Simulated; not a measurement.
# TeO2Li2, r2SCAN: a self-consistent calculation at fixed positions

Program: an electronic-structure code (development build), plane waves with its own PAW datasets. The cell is a known structure type with other elements put in, at an estimated volume. It was generated, and needn't be a real material.

## Input

Lengths are in Å, energies in eV and positions fractional. Keys for the starting density, mixing and convergence are left out.

```yaml
crystal:
  lattice:
    - [0.0, 3.393745, 0.0]
    - [3.393745, 0.0, 0.0]
    - [1.696873, 1.696873, -5.368991]
  atoms:
    - { symbol: Te, position: [0.0, 0.0, 0.0] }
    - { symbol: O, position: [0.25, 0.75, 0.5] }
    - { symbol: O, position: [0.75, 0.25, 0.5] }
    - { symbol: Li, position: [0.33969, 0.33969, 0.32062] }
    - { symbol: Li, position: [0.66031, 0.66031, 0.67938] }
kpoints:
  mp_grid: { grid: [6, 6, 4], shift: [0.0, 0.0, 0.5] }
magnetization:
  spin_polarized: false
scf:
  occupations: { method: cold, width: 0.0117 }
  lower_state_search: "off"
hamiltonian:
  pseudopotentials: { kind: paw }
  xc: r2scan
basis:
  ecutwfc: 500
```

## Result

- Free energy: -8539.1521 eV per cell, -1707.8304 eV per atom (its zero depends on the PAW datasets)
- Energy extrapolated to zero smearing: -8539.1520 eV per cell
- Valence electrons: 34
- k-points at the start of the run: 42
- Spin: not polarised

Electrons near each atom are the smooth valence density's integral over a sphere (radii in Å: Te 1.40, O 0.95, Li 1.40). The spheres may overlap, only waves up to 11 Å⁻¹ are summed, and the values aren't ionic charges.

| Atom | Electrons |
|---|---|
| Te 1 | 13.88 |
| O 2 | 5.44 |
| O 3 | 5.44 |
| Li 4 | 3.79 |
| Li 5 | 3.79 |

Long-wave Fourier components of the smooth valence density, as its integral over the cell times exp(-iG·r), in electrons:

| h k l | d, Å | Re | Im |
|---|---|---|---|
| 0 0 1 | 5.369 | -0.13 | 0.00 |
| 0 1 0 | 3.236 | 7.82 | 0.00 |
| 0 1 1 | 3.236 | 7.82 | 0.00 |
| 1 0 0 | 3.236 | 7.82 | 0.00 |
| 1 0 1 | 3.236 | 7.82 | 0.00 |
| 0 0 2 | 2.684 | 14.5 | 0.00 |
| 0 1 2 | 2.463 | 11.1 | 0.00 |
| 0 1 -1 | 2.463 | 11.1 | 0.00 |
| 1 0 2 | 2.463 | 11.1 | 0.00 |
| 1 0 -1 | 2.463 | 11.1 | 0.00 |
| 1 1 1 | 2.400 | 3.28 | 0.00 |
| 1 -1 0 | 2.400 | 3.28 | 0.00 |
| 1 1 0 | 2.191 | 12.0 | 0.00 |
| 1 1 2 | 2.191 | 12.0 | 0.00 |

This state isn't known to be the ground state.
